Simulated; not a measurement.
# Cr2S8Li4, PBE +U: a self-consistent calculation at fixed positions

Program: an electronic-structure code (development build), plane waves with its own PAW datasets. The cell is a known structure type with other elements put in, at an estimated volume. It was generated, and needn't be a real material.

## Input

Lengths are in Å, energies in eV and positions fractional. Keys for the starting density, mixing and convergence are left out.

```yaml
crystal:
  lattice:
    - [3.46744446, 0.0, 0.0]
    - [0.0, 9.94489149, 0.0]
    - [-0.2587692, 0.0, 5.95069561]
  atoms:
    - { symbol: Cr, position: [0.0, 0.0, 0.0], spin: 3.0 }
    - { symbol: Cr, position: [0.0, 0.5, 0.5], spin: 3.0 }
    - { symbol: S, position: [0.5671, 0.45, 0.268] }
    - { symbol: S, position: [0.4329, 0.95, 0.232] }
    - { symbol: S, position: [0.4329, 0.55, 0.732] }
    - { symbol: S, position: [0.5671, 0.05, 0.768] }
    - { symbol: Li, position: [0.5137, 0.1825, 0.423] }
    - { symbol: Li, position: [0.4863, 0.6825, 0.077] }
    - { symbol: Li, position: [0.4863, 0.8175, 0.577] }
    - { symbol: Li, position: [0.5137, 0.3175, 0.923] }
    - { symbol: S, position: [0.0073, 0.1881, 0.1283] }
    - { symbol: S, position: [0.9927, 0.6881, 0.3717] }
    - { symbol: S, position: [0.9927, 0.8119, 0.8717] }
    - { symbol: S, position: [0.0073, 0.3119, 0.6283] }
kpoints:
  mp_grid: { grid: [5, 2, 3], shift: [0.0, 0.5, 0.5] }
magnetization:
  spin_polarized: true
scf:
  occupations: { method: gaussian, width: 0.173 }
  lower_state_search: "off"
hamiltonian:
  pseudopotentials: { kind: paw }
  xc: pbe
  hubbard:
    projectors: all-electron-ortho-atomic
    sites: [{ species: Cr, l: d, u: 4.23, j: 0.92 }]
basis:
  ecutwfc: 420
```

## Result

- Free energy: -14788.4762 eV per cell, -1056.3197 eV per atom (its zero depends on the PAW datasets)
- Energy extrapolated to zero smearing: -14788.4164 eV per cell
- Valence electrons: 88
- k-points at the start of the run: 8
- Spin: collinear
- Total spin moment of the cell: about 3.0 μB

Electrons near each atom are the smooth valence density's integral over a sphere (radii in Å: Cr 1.40, S 1.32, Li 1.40). The spheres may overlap, only waves up to 11 Å⁻¹ are summed, and the values aren't ionic charges. The spin moments are the program's own, from other spheres that don't overlap.

| Atom | Electrons | Spin moment, μB |
|---|---|---|
| Cr 1 | 14.89 | 1.95 |
| Cr 2 | 14.89 | 1.95 |
| S 3 | 5.48 | -0.13 |
| S 4 | 5.48 | -0.13 |
| S 5 | 5.48 | -0.13 |
| S 6 | 5.48 | -0.13 |
| Li 7 | 3.03 | 0.01 |
| Li 8 | 3.03 | 0.01 |
| Li 9 | 3.03 | 0.01 |
| Li 10 | 3.03 | 0.01 |
| S 11 | 5.52 | -0.15 |
| S 12 | 5.52 | -0.15 |
| S 13 | 5.52 | -0.15 |
| S 14 | 5.52 | -0.15 |

Long-wave Fourier components of the smooth valence density, as its integral over the cell times exp(-iG·r), in electrons:

| h k l | d, Å | Re | Im |
|---|---|---|---|
| 0 1 1 | 5.106 | 27.1 | 0.00 |
| 0 1 -1 | 5.106 | 27.1 | 0.00 |
| 0 2 0 | 4.972 | 19.0 | 0.00 |
| 0 2 1 | 3.816 | -1.87 | 0.00 |
| 0 2 -1 | 3.816 | 1.87 | 0.00 |
| 1 0 0 | 3.464 | 13.6 | 0.00 |
| 1 1 0 | 3.271 | 1.61 | 0.00 |
| 1 -1 0 | 3.271 | -1.61 | 0.00 |
| 0 0 2 | 2.975 | 12.5 | 0.00 |
| 1 1 -1 | 2.918 | 26.7 | 0.00 |
| 1 -1 -1 | 2.918 | 26.7 | 0.00 |
| 0 3 1 | 2.896 | 18.8 | 0.00 |
| 0 3 -1 | 2.896 | 18.8 | 0.00 |
| 0 1 2 | 2.850 | -2.81 | 0.00 |

This state isn't known to be the ground state.
